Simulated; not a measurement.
# O2, PBE: a self-consistent calculation at fixed positions

Program: an electronic-structure code (development build), plane waves with its own PAW datasets. The system is an isolated atom, molecule or cluster in a periodic box.

## Input

Lengths are in Å, energies in eV and positions fractional. Keys for the starting density, mixing and convergence are left out.

```yaml
crystal:
  lattice:
    - [12.90306, 0.0, 0.0]
    - [0.0, 9.022238, 0.0]
    - [0.0, 0.0, 9.197031]
  atoms:
    - { symbol: O, position: [0.899611, 0.776985, 0.571209] }
    - { symbol: O, position: [0.995292, 0.766332, 0.659975] }
kpoints:
  mp_grid: { grid: [1, 1, 1], shift: [0.0, 0.0, 0.0] }
magnetization:
  spin_polarized: false
scf:
  occupations: { method: gaussian, width: 0.1496 }
  lower_state_search: "off"
hamiltonian:
  pseudopotentials: { kind: paw }
  xc: pbe
basis:
  ecutwfc: 420
```

## Result

- Free energy: -1127.5786 eV per cell, -563.7893 eV per atom (its zero depends on the PAW datasets)
- Energy extrapolated to zero smearing: -1127.4942 eV per cell
- Valence electrons: 12
- k-points at the start of the run: 1
- Spin: not polarised

Electrons near each atom are the smooth valence density's integral over a sphere (radii in Å: O 0.95). The spheres may overlap, only waves up to 11 Å⁻¹ are summed, and the values aren't ionic charges.

| Atom | Electrons |
|---|---|
| O 1 | 5.29 |
| O 2 | 5.29 |

Long-wave Fourier components of the smooth valence density, as its integral over the cell times exp(-iG·r), in electrons:

| h k l | d, Å | Re | Im |
|---|---|---|---|
| 1 0 0 | 12.903 | 10.6 | 3.64 |
| 0 0 1 | 9.197 | -8.28 | 7.35 |
| 0 1 0 | 9.022 | 1.56 | 11.4 |
| 1 0 1 | 7.489 | -8.71 | 3.65 |
| 1 0 -1 | 7.489 | -5.54 | -9.81 |
| 1 1 0 | 7.394 | -2.09 | 10.7 |
| 1 -1 0 | 7.394 | 4.78 | -9.50 |
| 2 0 0 | 6.452 | 7.20 | 5.59 |
| 0 1 1 | 6.441 | -8.12 | -6.96 |
| 0 1 -1 | 6.441 | 5.84 | -8.73 |
| 1 1 1 | 5.763 | -4.69 | -7.97 |
| 1 1 -1 | 5.763 | 8.59 | -6.54 |
| 1 -1 1 | 5.763 | 2.28 | 8.56 |
| 1 -1 -1 | 5.763 | -10.0 | 3.98 |

This state isn't known to be the ground state.
